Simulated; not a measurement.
# Br4Be2I2Tl, a composed functional: a self-consistent calculation at fixed positions

Program: an electronic-structure code (development build), plane waves with its own PAW datasets. The cell is a known structure type with other elements put in, at an estimated volume. It was generated, and needn't be a real material.

## Input

Lengths are in Å, energies in eV and positions fractional. Keys for the starting density, mixing and convergence are left out.

```yaml
crystal:
  lattice:
    - [-3.937862, 3.937862, 4.224894]
    - [3.937862, -3.937862, 4.224894]
    - [3.937862, 3.937862, -4.224894]
  atoms:
    - { symbol: Br, position: [0.2043, 0.2043, 0.4086] }
    - { symbol: Br, position: [0.2043, 0.7957, 0.0] }
    - { symbol: Br, position: [0.7957, 0.7957, 0.5914] }
    - { symbol: Br, position: [0.7957, 0.2043, 0.0] }
    - { symbol: Be, position: [0.25, 0.75, 0.5] }
    - { symbol: Be, position: [0.75, 0.25, 0.5] }
    - { symbol: I, position: [0.3473, 0.3473, 0.0] }
    - { symbol: I, position: [0.6527, 0.6527, 0.0] }
    - { symbol: Tl, position: [0.0, 0.0, 0.0] }
kpoints:
  mp_grid: { grid: [2, 2, 2], shift: [0, 0, 0] }
magnetization:
  spin_polarized: false
scf:
  occupations: { method: fermi_dirac }
hamiltonian:
  pseudopotentials: { kind: paw }
  xc: { preset: r2scan0, exx: 0.074 }
basis:
  ecutwfc: 500
```

## Result

The hybrid ran on the mesh above. Its free energy and density were then corrected to a 3×3×3 mesh, by adding the change that an r2SCAN run showed between the two meshes.

- Free energy: -37861.0416 eV per cell, -4206.7824 eV per atom (its zero depends on the PAW datasets)
- Valence electrons: 79
- k-points at the start of the run: 4
- Spin: not polarised

Electrons near each atom are the smooth valence density's integral over a sphere (radii in Å: Br 1.40, Be 1.31, I 1.40, Tl 1.40). The spheres may overlap, only waves up to 11 Å⁻¹ are summed, and the values aren't ionic charges.

| Atom | Electrons |
|---|---|
| Br 1 | 6.32 |
| Br 2 | 6.32 |
| Br 3 | 6.32 |
| Br 4 | 6.32 |
| Be 5 | 0.89 |
| Be 6 | 0.89 |
| I 7 | 15.16 |
| I 8 | 15.16 |
| Tl 9 | 12.14 |

Long-wave Fourier components of the smooth valence density, as its integral over the cell times exp(-iG·r), in electrons:

| h k l | d, Å | Re | Im |
|---|---|---|---|
| 0 1 0 | 5.761 | 0.25 | 0.00 |
| 0 1 -1 | 5.761 | 0.25 | 0.00 |
| 1 0 0 | 5.761 | 0.25 | 0.00 |
| 1 0 -1 | 5.761 | 0.25 | 0.00 |
| 0 0 1 | 5.569 | 38.3 | 0.00 |
| 1 -1 0 | 5.569 | 38.3 | 0.00 |
| 1 1 -1 | 4.225 | 16.7 | 0.00 |
| 1 -1 1 | 3.938 | 20.2 | 0.00 |
| 1 -1 -1 | 3.938 | 20.2 | 0.00 |
| 0 2 -1 | 3.366 | 2.08 | 0.00 |
| 1 1 0 | 3.366 | 2.08 | 0.00 |
| 1 1 -2 | 3.366 | 2.08 | 0.00 |
| 2 0 -1 | 3.366 | 2.08 | 0.00 |
| 0 1 1 | 3.251 | -8.09 | 0.00 |

This state isn't known to be the ground state.
